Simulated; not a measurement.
# F12Ta3Rb4, PBE: a self-consistent calculation at fixed positions

Program: an electronic-structure code (development build), plane waves with its own PAW datasets. The cell is a crystal's, with a point defect. It was generated, and needn't be a real material.

## Input

Lengths are in Å, energies in eV and positions fractional. Keys for the starting density, mixing and convergence are left out.

```yaml
crystal:
  lattice:
    - [0.007195, 6.338433, 8.23072]
    - [3.304017, -3.128963, 4.087442]
    - [3.06908, 3.015093, -3.995236]
  atoms:
    - { symbol: F, position: [0.368242, 0.838853, 0.568907] }
    - { symbol: F, position: [0.88722, 0.325569, 0.098051] }
    - { symbol: F, position: [0.122233, 0.169924, 0.380184] }
    - { symbol: F, position: [0.610556, 0.63411, 0.86123] }
    - { symbol: F, position: [0.140255, 0.638602, 0.91712] }
    - { symbol: F, position: [0.623992, 0.100891, 0.388503] }
    - { symbol: F, position: [0.383875, 0.309094, 0.087458] }
    - { symbol: F, position: [0.898403, 0.840413, 0.569051] }
    - { symbol: Ta, position: [0.241873, 0.734151, 0.246757] }
    - { symbol: Ta, position: [0.753277, 0.276026, 0.740554] }
    - { symbol: Ta, position: [0.508784, 0.005735, 0.97262] }
    - { symbol: Rb, position: [0.112373, 0.10916, 0.864753] }
    - { symbol: Rb, position: [0.613605, 0.602474, 0.386877] }
    - { symbol: Rb, position: [0.372276, 0.336631, 0.621683] }
    - { symbol: Rb, position: [0.856541, 0.87084, 0.089496] }
    - { symbol: F, position: [0.389753, 0.86778, 0.128832] }
    - { symbol: F, position: [0.86343, 0.409384, 0.631717] }
    - { symbol: F, position: [0.125373, 0.618013, 0.359547] }
    - { symbol: F, position: [0.652092, 0.091387, 0.889351] }
kpoints:
  mp_grid: { grid: [2, 4, 4], shift: [0.0, 0.5, 0.5] }
magnetization:
  spin_polarized: false
scf:
  occupations: { method: fermi_dirac }
  lower_state_search: "off"
hamiltonian:
  pseudopotentials: { kind: paw }
  xc: pbe
basis:
  ecutwfc: 420
```

## Result

- Free energy: -52573.0911 eV per cell, -2767.0048 eV per atom (its zero depends on the PAW datasets)
- Energy extrapolated to zero smearing: -52572.7772 eV per cell
- Valence electrons: 159
- k-points at the start of the run: 16
- Spin: not polarised

Electrons near each atom are the smooth valence density's integral over a sphere (radii in Å: F 0.96, Ta 1.40, Rb 1.40). The spheres may overlap, only waves up to 11 Å⁻¹ are summed, and the values aren't ionic charges.

| Atom | Electrons |
|---|---|
| F 1 | 6.75 |
| F 2 | 6.66 |
| F 3 | 6.61 |
| F 4 | 6.71 |
| F 5 | 6.75 |
| F 6 | 6.70 |
| F 7 | 6.74 |
| F 8 | 6.62 |
| Ta 9 | 11.61 |
| Ta 10 | 11.27 |
| Ta 11 | 11.54 |
| Rb 12 | 7.47 |
| Rb 13 | 7.50 |
| Rb 14 | 7.49 |
| Rb 15 | 7.49 |
| F 16 | 6.72 |
| F 17 | 6.73 |
| F 18 | 6.73 |
| F 19 | 6.80 |

Long-wave Fourier components of the smooth valence density, as its integral over the cell times exp(-iG·r), in electrons:

| h k l | d, Å | Re | Im |
|---|---|---|---|
| 1 0 0 | 10.027 | -11.2 | 0.92 |
| 0 1 0 | 5.456 | 9.52 | 0.14 |
| 0 0 1 | 5.228 | 9.42 | 0.41 |
| 1 1 0 | 5.093 | 6.68 | 0.56 |
| 2 0 0 | 5.013 | -7.78 | -1.55 |
| 1 0 -1 | 4.947 | 12.7 | 2.51 |
| 1 1 -1 | 4.938 | -12.5 | 3.32 |
| 0 1 -1 | 4.896 | -5.47 | -0.91 |
| 1 -1 0 | 4.540 | -28.2 | 1.86 |
| 1 0 1 | 4.376 | -29.0 | -0.61 |
| 2 1 -1 | 4.076 | 27.1 | -8.91 |
| 1 -1 1 | 4.005 | -4.65 | 7.23 |
| 2 1 0 | 3.971 | 12.5 | 0.62 |
| 2 0 -1 | 3.921 | 8.52 | 0.01 |

This state isn't known to be the ground state.
